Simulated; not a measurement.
# F10K4Sb2, PBE: a self-consistent calculation at fixed positions

Program: an electronic-structure code (development build), plane waves with its own PAW datasets. The cell is strained, with displaced atoms. It was generated, and needn't be a real material.

## Input

Lengths are in Å, energies in eV and positions fractional. Keys for the starting density, mixing and convergence are left out.

```yaml
crystal:
  lattice:
    - [6.386384, 0.032776, -0.015908]
    - [3.157314, -6.944658, 0.024083]
    - [0.016538, 0.030425, -6.634643]
  atoms:
    - { symbol: F, position: [0.338268, 0.778797, 0.01916] }
    - { symbol: F, position: [0.664036, 0.207123, 0.544924] }
    - { symbol: F, position: [0.147628, 0.216344, 0.955148] }
    - { symbol: F, position: [0.869734, 0.777734, 0.446988] }
    - { symbol: F, position: [0.656943, 0.2339, 0.957875] }
    - { symbol: F, position: [0.311788, 0.761108, 0.463516] }
    - { symbol: F, position: [0.877422, 0.78073, 0.016398] }
    - { symbol: F, position: [0.057193, 0.211596, 0.548968] }
    - { symbol: K, position: [0.574189, 0.863409, 0.736169] }
    - { symbol: K, position: [0.435724, 0.136144, 0.262771] }
    - { symbol: K, position: [0.222536, 0.542002, 0.760391] }
    - { symbol: K, position: [0.758243, 0.499842, 0.233661] }
    - { symbol: Sb, position: [0.91428, 0.188973, 0.75201] }
    - { symbol: Sb, position: [0.091071, 0.798171, 0.263457] }
    - { symbol: F, position: [0.744487, 0.472099, 0.759183] }
    - { symbol: F, position: [0.222504, 0.515468, 0.271165] }
kpoints:
  mp_grid: { grid: [3, 3, 3], shift: [0.0, 0.0, 0.0] }
magnetization:
  spin_polarized: false
scf:
  occupations: { method: tetrahedron }
  lower_state_search: "off"
hamiltonian:
  pseudopotentials: { kind: paw }
  xc: pbe
basis:
  ecutwfc: 420
```

## Result

- Free energy: -27214.4539 eV per cell, -1700.9034 eV per atom (its zero depends on the PAW datasets)
- Valence electrons: 136
- k-points at the start of the run: 14
- Spin: not polarised

Electrons near each atom are the smooth valence density's integral over a sphere (radii in Å: F 0.96, K 1.40, Sb 1.40). The spheres may overlap, only waves up to 11 Å⁻¹ are summed, and the values aren't ionic charges.

| Atom | Electrons |
|---|---|
| F 1 | 6.68 |
| F 2 | 6.72 |
| F 3 | 6.71 |
| F 4 | 6.78 |
| F 5 | 6.72 |
| F 6 | 6.79 |
| F 7 | 6.70 |
| F 8 | 6.94 |
| K 9 | 7.84 |
| K 10 | 7.83 |
| K 11 | 7.80 |
| K 12 | 7.79 |
| Sb 13 | 14.24 |
| Sb 14 | 13.62 |
| F 15 | 6.73 |
| F 16 | 6.73 |

Long-wave Fourier components of the smooth valence density, as the integral over the cell of the density times exp(-iG·r), in electrons:

| h k l | d, Å | Re | Im |
|---|---|---|---|
| 0 1 0 | 6.961 | 0.21 | 2.12 |
| 0 0 1 | 6.634 | -0.54 | 2.55 |
| 1 0 0 | 5.827 | 16.8 | 1.62 |
| 1 1 0 | 5.782 | 15.3 | 1.96 |
| 0 1 -1 | 4.824 | -25.2 | -2.96 |
| 0 1 1 | 4.781 | 21.4 | 0.81 |
| 1 0 1 | 4.396 | -20.0 | -0.63 |
| 1 1 1 | 4.360 | 17.5 | 1.49 |
| 1 0 -1 | 4.360 | 15.1 | -0.57 |
| 1 1 -1 | 4.357 | -23.3 | -6.16 |
| 1 -1 0 | 3.772 | -16.2 | -0.01 |
| 1 2 0 | 3.736 | -18.5 | -1.44 |
| 0 2 0 | 3.480 | -38.2 | -5.41 |
| 0 0 2 | 3.317 | -11.1 | 6.74 |

This state isn't known to be the ground state.
